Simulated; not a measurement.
# Se4I4As3Sb, PBE: a self-consistent calculation at fixed positions

Program: an electronic-structure code (development build), plane waves with its own PAW datasets. The cell is a crystal's, with a point defect. It was generated, and needn't be a real material.

## Input

Lengths are in Å, energies in eV and positions fractional. Keys for the starting density, mixing and convergence are left out.

```yaml
crystal:
  lattice:
    - [8.678326, -0.009453, 0.024277]
    - [-0.00448, 4.089218, 0.00047]
    - [-0.62096, 0.0018, 9.650939]
  atoms:
    - { symbol: Se, position: [0.082413, 0.069772, 0.191659] }
    - { symbol: Se, position: [0.393557, 0.532102, 0.345178] }
    - { symbol: Se, position: [0.94064, 0.900118, 0.831805] }
    - { symbol: Se, position: [0.593544, 0.425044, 0.700316] }
    - { symbol: I, position: [0.267453, 0.524841, 0.876537] }
    - { symbol: I, position: [0.232876, 0.002679, 0.584267] }
    - { symbol: I, position: [0.713986, 0.53094, 0.06943] }
    - { symbol: I, position: [0.775825, 0.008969, 0.401711] }
    - { symbol: As, position: [0.335277, 0.16893, 0.134508] }
    - { symbol: As, position: [0.157411, 0.638595, 0.35057] }
    - { symbol: As, position: [0.611806, 0.893871, 0.845486] }
    - { symbol: Sb, position: [0.873013, 0.45852, 0.623511] }
kpoints:
  mp_grid: { grid: [2, 5, 2], shift: [0.0, 0.5, 0.0] }
magnetization:
  spin_polarized: false
scf:
  occupations: { method: methfessel_paxton, width: 0.2221 }
  lower_state_search: "off"
hamiltonian:
  pseudopotentials: { kind: paw }
  xc: pbe
basis:
  ecutwfc: 420
```

## Result

- Free energy: -72980.2012 eV per cell, -6081.6834 eV per atom (its zero depends on the PAW datasets)
- Energy extrapolated to zero smearing: -72980.2066 eV per cell
- Valence electrons: 192
- k-points at the start of the run: 12
- Spin: not polarised

Electrons near each atom are the smooth valence density's integral over a sphere (radii in Å: Se 1.40, I 1.40, As 1.40, Sb 1.40). The spheres may overlap, only waves up to 11 Å⁻¹ are summed, and the values aren't ionic charges.

| Atom | Electrons |
|---|---|
| Se 1 | 15.09 |
| Se 2 | 15.23 |
| Se 3 | 14.83 |
| Se 4 | 15.12 |
| I 5 | 15.00 |
| I 6 | 15.06 |
| I 7 | 15.08 |
| I 8 | 15.09 |
| As 9 | 13.82 |
| As 10 | 14.28 |
| As 11 | 13.84 |
| Sb 12 | 12.95 |

Long-wave Fourier components of the smooth valence density, as its integral over the cell times exp(-iG·r), in electrons:

| h k l | d, Å | Re | Im |
|---|---|---|---|
| 0 0 1 | 9.653 | -2.12 | 3.62 |
| 1 0 0 | 8.662 | 1.22 | -8.15 |
| 1 0 -1 | 6.653 | 17.8 | 8.63 |
| 1 0 1 | 6.259 | -32.4 | -1.94 |
| 0 0 2 | 4.826 | -22.2 | 10.8 |
| 2 0 0 | 4.331 | -33.5 | -4.30 |
| 1 0 -2 | 4.331 | -3.17 | 9.45 |
| 1 0 2 | 4.110 | 2.14 | 4.08 |
| 0 1 0 | 4.089 | -4.68 | 5.51 |
| 2 0 -1 | 4.045 | 1.36 | -18.6 |
| 2 0 1 | 3.864 | 9.14 | 2.59 |
| 0 1 1 | 3.766 | -8.63 | -3.92 |
| 0 1 -1 | 3.765 | 8.68 | 4.70 |
| 1 -1 0 | 3.701 | 28.3 | -6.91 |

This state isn't known to be the ground state.
